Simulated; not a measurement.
# MgLi, a composed functional: a self-consistent calculation at fixed positions

Program: an electronic-structure code (development build), plane waves with its own PAW datasets. The cell is a known structure type with other elements put in, then strained and with its atoms displaced. It was generated, and needn't be a real material.

## Input

Lengths are in Å, energies in eV and positions fractional. Keys for the starting density, mixing and convergence are left out.

```yaml
crystal:
  lattice:
    - [-0.018805, 2.266425, 2.282681]
    - [2.295171, -0.037362, 2.301238]
    - [2.303757, 2.293568, -0.045949]
  atoms:
    - { symbol: Mg, position: [0.024841, 0.968496, 0.00431] }
    - { symbol: Li, position: [0.496531, 0.483353, 0.508803] }
kpoints:
  mp_grid: { grid: [7, 7, 7], shift: [0.5, 0.0, 0.5] }
magnetization:
  spin_polarized: false
scf:
  occupations: { method: cold, width: 0.1497 }
  lower_state_search: "off"
hamiltonian:
  pseudopotentials: { kind: paw }
  xc: { exchange: r2scan, correlation: pbe }
basis:
  ecutwfc: 500
```

## Result

- Free energy: -2129.9008 eV per cell, -1064.9504 eV per atom (its zero depends on the PAW datasets)
- Energy extrapolated to zero smearing: -2129.9012 eV per cell
- Valence electrons: 13
- k-points at the start of the run: 172
- Spin: not polarised

Electrons near each atom are the smooth valence density's integral over a sphere (radii in Å: Mg 1.40, Li 1.40). The spheres may overlap, only waves up to 11 Å⁻¹ are summed, and the values aren't ionic charges.

| Atom | Electrons |
|---|---|
| Mg 1 | 9.23 |
| Li 2 | 3.31 |

Long-wave Fourier components of the smooth valence density, as its integral over the cell times exp(-iG·r), in electrons:

| h k l | d, Å | Re | Im |
|---|---|---|---|
| 0 0 1 | 2.696 | 4.99 | -0.09 |
| 0 1 0 | 2.683 | 4.86 | 1.14 |
| 1 0 0 | 2.654 | 4.87 | -1.07 |
| 1 1 1 | 2.625 | 4.94 | -0.02 |
| 1 1 0 | 2.314 | 7.69 | 0.45 |
| 0 1 1 | 2.309 | 7.60 | 1.12 |
| 1 0 1 | 2.298 | 7.55 | -1.17 |
| 0 1 -1 | 1.654 | 6.24 | 1.34 |
| 1 0 -1 | 1.644 | 6.31 | -0.54 |
| 1 -1 0 | 1.633 | 6.00 | -1.84 |
| 1 1 2 | 1.625 | 6.29 | -0.04 |
| 1 2 1 | 1.625 | 6.16 | 1.28 |
| 2 1 1 | 1.608 | 6.18 | -0.57 |
| 1 1 -1 | 1.409 | 3.14 | 0.09 |

This state isn't known to be the ground state.
